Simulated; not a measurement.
# H2KTe2, a composed functional: a self-consistent calculation at fixed positions

Program: an electronic-structure code (development build), plane waves with its own PAW datasets. The cell is a known structure type with other elements put in, then strained and with its atoms displaced. It was generated, and needn't be a real material.

## Input

Lengths are in Å, energies in eV and positions fractional. Keys for the starting density, mixing and convergence are left out.

```yaml
crystal:
  lattice:
    - [2.490363, 4.362313, 0.002344]
    - [-2.465487, 4.347951, -0.000121]
    - [0.002666, 0.001388, 5.388463]
  atoms:
    - { symbol: H, position: [0.322555, 0.324686, 0.122331] }
    - { symbol: H, position: [0.67223, 0.664555, 0.881034] }
    - { symbol: K, position: [0.005305, 0.010396, 0.999642] }
    - { symbol: Te, position: [0.302413, 0.349139, 0.466214] }
    - { symbol: Te, position: [0.658112, 0.673016, 0.526472] }
kpoints:
  mp_grid: { grid: [4, 4, 4], shift: [0.0, 0.0, 0.0] }
magnetization:
  spin_polarized: false
scf:
  occupations: { method: fermi_dirac, width: 0.107 }
  lower_state_search: "off"
hamiltonian:
  pseudopotentials: { kind: paw }
  xc: { exchange: pbe, correlation: none }
basis:
  ecutwfc: 420
```

## Result

- Free energy: -15351.8828 eV per cell, -3070.3766 eV per atom (its zero depends on the PAW datasets)
- Energy extrapolated to zero smearing: -15351.8220 eV per cell
- Valence electrons: 43
- k-points at the start of the run: 36
- Spin: not polarised

Electrons near each atom are the smooth valence density's integral over a sphere (radii in Å: H 0.66, K 1.40, Te 1.40). The spheres may overlap, only waves up to 11 Å⁻¹ are summed, and the values aren't ionic charges.

| Atom | Electrons |
|---|---|
| H 1 | 0.62 |
| H 2 | 0.61 |
| K 3 | 7.81 |
| Te 4 | 14.15 |
| Te 5 | 14.14 |

Long-wave Fourier components of the smooth valence density, as its integral over the cell times exp(-iG·r), in electrons:

| h k l | d, Å | Re | Im |
|---|---|---|---|
| 0 0 1 | 5.388 | -17.5 | -0.60 |
| 1 1 0 | 4.355 | -7.36 | -1.41 |
| 1 0 0 | 4.318 | -4.73 | -1.50 |
| 0 1 0 | 4.297 | -6.93 | 0.44 |
| 1 1 1 | 3.388 | 19.7 | 0.55 |
| 1 1 -1 | 3.386 | 11.6 | -0.42 |
| 1 0 1 | 3.372 | 9.40 | 0.61 |
| 1 0 -1 | 3.368 | 18.1 | 1.07 |
| 0 1 -1 | 3.361 | 19.6 | -1.64 |
| 0 1 1 | 3.358 | 11.4 | -0.71 |
| 0 0 2 | 2.694 | 20.6 | 0.74 |
| 2 1 0 | 2.511 | 20.7 | 2.31 |
| 1 2 0 | 2.499 | 20.8 | -0.81 |
| 1 -1 0 | 2.478 | 20.5 | 3.08 |

This state isn't known to be the ground state.
